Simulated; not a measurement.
# SnF2Tl2H4, r2SCAN: a self-consistent calculation at fixed positions

Program: an electronic-structure code (development build), plane waves with its own PAW datasets. The cell is a known structure type with other elements put in, at an estimated volume. It was generated, and needn't be a real material.

## Input

Lengths are in Å, energies in eV and positions fractional. Keys for the starting density, mixing and convergence are left out.

```yaml
crystal:
  lattice:
    - [0.0, 3.710813, 0.0]
    - [6.107012, -1.855406, 0.0]
    - [1.559334, 0.0, -5.5427]
  atoms:
    - { symbol: Sn, position: [0.0, 0.0, 0.0] }
    - { symbol: F, position: [0.8812, 0.7624, 0.7537] }
    - { symbol: F, position: [0.1188, 0.2376, 0.2463] }
    - { symbol: Tl, position: [0.6067, 0.2134, 0.7706] }
    - { symbol: Tl, position: [0.3933, 0.7866, 0.2294] }
    - { symbol: H, position: [0.61, 0.22, 0.566] }
    - { symbol: H, position: [0.39, 0.78, 0.434] }
    - { symbol: H, position: [0.701, 0.402, 0.7762] }
    - { symbol: H, position: [0.299, 0.598, 0.2238] }
kpoints:
  mp_grid: { grid: [5, 3, 3], shift: [0.0, 0.5, 0.0] }
magnetization:
  spin_polarized: false
scf:
  occupations: { method: fermi_dirac }
  lower_state_search: "off"
hamiltonian:
  pseudopotentials: { kind: paw }
  xc: r2scan
basis:
  ecutwfc: 500
```

## Result

- Free energy: -30608.5182 eV per cell, -3400.9465 eV per atom (its zero depends on the PAW datasets)
- Energy extrapolated to zero smearing: -30608.4659 eV per cell
- Valence electrons: 58
- k-points at the start of the run: 23
- Spin: not polarised

Electrons near each atom are the smooth valence density's integral over a sphere (radii in Å: Sn 1.40, F 0.96, Tl 1.40, H 0.66). The spheres may overlap, only waves up to 11 Å⁻¹ are summed, and the values aren't ionic charges.

| Atom | Electrons |
|---|---|
| Sn 1 | 12.83 |
| F 2 | 6.65 |
| F 3 | 6.65 |
| Tl 4 | 12.72 |
| Tl 5 | 12.72 |
| H 6 | 1.21 |
| H 7 | 1.21 |
| H 8 | 1.22 |
| H 9 | 1.22 |

Long-wave Fourier components of the smooth valence density, as its integral over the cell times exp(-iG·r), in electrons:

| h k l | d, Å | Re | Im |
|---|---|---|---|
| 0 1 0 | 5.879 | 16.5 | 0.00 |
| 0 0 1 | 5.543 | 13.2 | 0.00 |
| 0 1 1 | 4.721 | 18.0 | 0.00 |
| 0 1 -1 | 3.578 | 4.11 | 0.00 |
| 1 0 0 | 3.539 | 3.68 | 0.00 |
| 1 -1 0 | 3.539 | 3.68 | 0.00 |
| 1 0 1 | 3.099 | -10.0 | 0.00 |
| 1 -1 -1 | 3.099 | -10.0 | 0.00 |
| 0 2 1 | 2.948 | 10.7 | 0.00 |
| 0 2 0 | 2.939 | -15.6 | 0.00 |
| 1 0 -1 | 2.878 | 24.5 | 0.00 |
| 1 -1 1 | 2.878 | 24.4 | 0.00 |
| 0 1 2 | 2.818 | 7.40 | 0.00 |
| 0 0 2 | 2.771 | -15.3 | 0.00 |

This state isn't known to be the ground state.
